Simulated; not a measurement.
# IrRb2F6Cl, a composed functional: a self-consistent calculation at fixed positions

Program: an electronic-structure code (development build), plane waves with its own PAW datasets. The cell is a crystal's, with a point defect. It was generated, and needn't be a real material.

## Input

Lengths are in Å, energies in eV and positions fractional. Keys for the starting density, mixing and convergence are left out.

```yaml
crystal:
  lattice:
    - [3.138212, 5.378105, 0.033108]
    - [-3.067483, 5.33727, 0.023483]
    - [0.007727, 0.026228, 5.13343]
  atoms:
    - { symbol: Ir, position: [0.98608, 0.006255, 0.489407] }
    - { symbol: Rb, position: [0.672871, 0.65616, 0.230788] }
    - { symbol: Rb, position: [0.320472, 0.33684, 0.815921] }
    - { symbol: F, position: [0.164925, 0.142134, 0.255001] }
    - { symbol: F, position: [0.677808, 0.159623, 0.280483] }
    - { symbol: F, position: [0.151936, 0.689162, 0.278652] }
    - { symbol: F, position: [0.300117, 0.847259, 0.706592] }
    - { symbol: F, position: [0.821057, 0.854037, 0.708396] }
    - { symbol: F, position: [0.847812, 0.300241, 0.71592] }
    - { symbol: Cl, position: [0.012848, 0.114248, 0.953167] }
kpoints:
  mp_grid: { grid: [2, 2, 3], shift: [0, 0, 0] }
magnetization:
  spin_polarized: false
scf:
  occupations: { method: fermi_dirac }
hamiltonian:
  pseudopotentials: { kind: paw }
  xc:
    exchange: pbe
    correlation: pbe
    exx: [{ coeff: 0.206, omega: 1.091 }, { coeff: 0.087 }]
basis:
  ecutwfc: 420
```

## Result

The hybrid ran on the mesh above. Its free energy and density were then corrected to a 4×4×4 mesh, by adding the change that a PBE run showed between the two meshes.

- Free energy: -24398.4679 eV per cell, -2439.8468 eV per atom (its zero depends on the PAW datasets)
- Valence electrons: 84
- k-points at the start of the run: 8
- Spin: not polarised

Electrons near each atom are the smooth valence density's integral over a sphere (radii in Å: Ir 1.40, Rb 1.40, F 0.96, Cl 1.28). The spheres may overlap, only waves up to 11 Å⁻¹ are summed, and the values aren't ionic charges.

| Atom | Electrons |
|---|---|
| Ir 1 | 16.29 |
| Rb 2 | 7.45 |
| Rb 3 | 7.46 |
| F 4 | 6.75 |
| F 5 | 6.73 |
| F 6 | 6.71 |
| F 7 | 6.75 |
| F 8 | 6.70 |
| F 9 | 6.89 |
| Cl 10 | 6.91 |

Long-wave Fourier components of the smooth valence density, as its integral over the cell times exp(-iG·r), in electrons:

| h k l | d, Å | Re | Im |
|---|---|---|---|
| 1 0 0 | 5.401 | 22.1 | 0.51 |
| 1 1 0 | 5.357 | 20.4 | -3.03 |
| 0 1 0 | 5.339 | 21.8 | -4.33 |
| 0 0 1 | 5.133 | -12.4 | -0.34 |
| 1 0 1 | 3.735 | -9.37 | -2.51 |
| 1 1 1 | 3.726 | -11.3 | -3.17 |
| 1 0 -1 | 3.706 | -9.68 | -4.51 |
| 0 1 1 | 3.705 | -10.6 | -3.85 |
| 0 1 -1 | 3.696 | -12.7 | -5.92 |
| 1 1 -1 | 3.687 | -13.1 | -3.07 |
| 2 1 0 | 3.113 | 10.1 | -2.80 |
| 1 -1 0 | 3.103 | 10.8 | 3.14 |
| 1 2 0 | 3.078 | 8.45 | -3.90 |
| 2 0 0 | 2.700 | -9.25 | -0.64 |

This state isn't known to be the ground state.
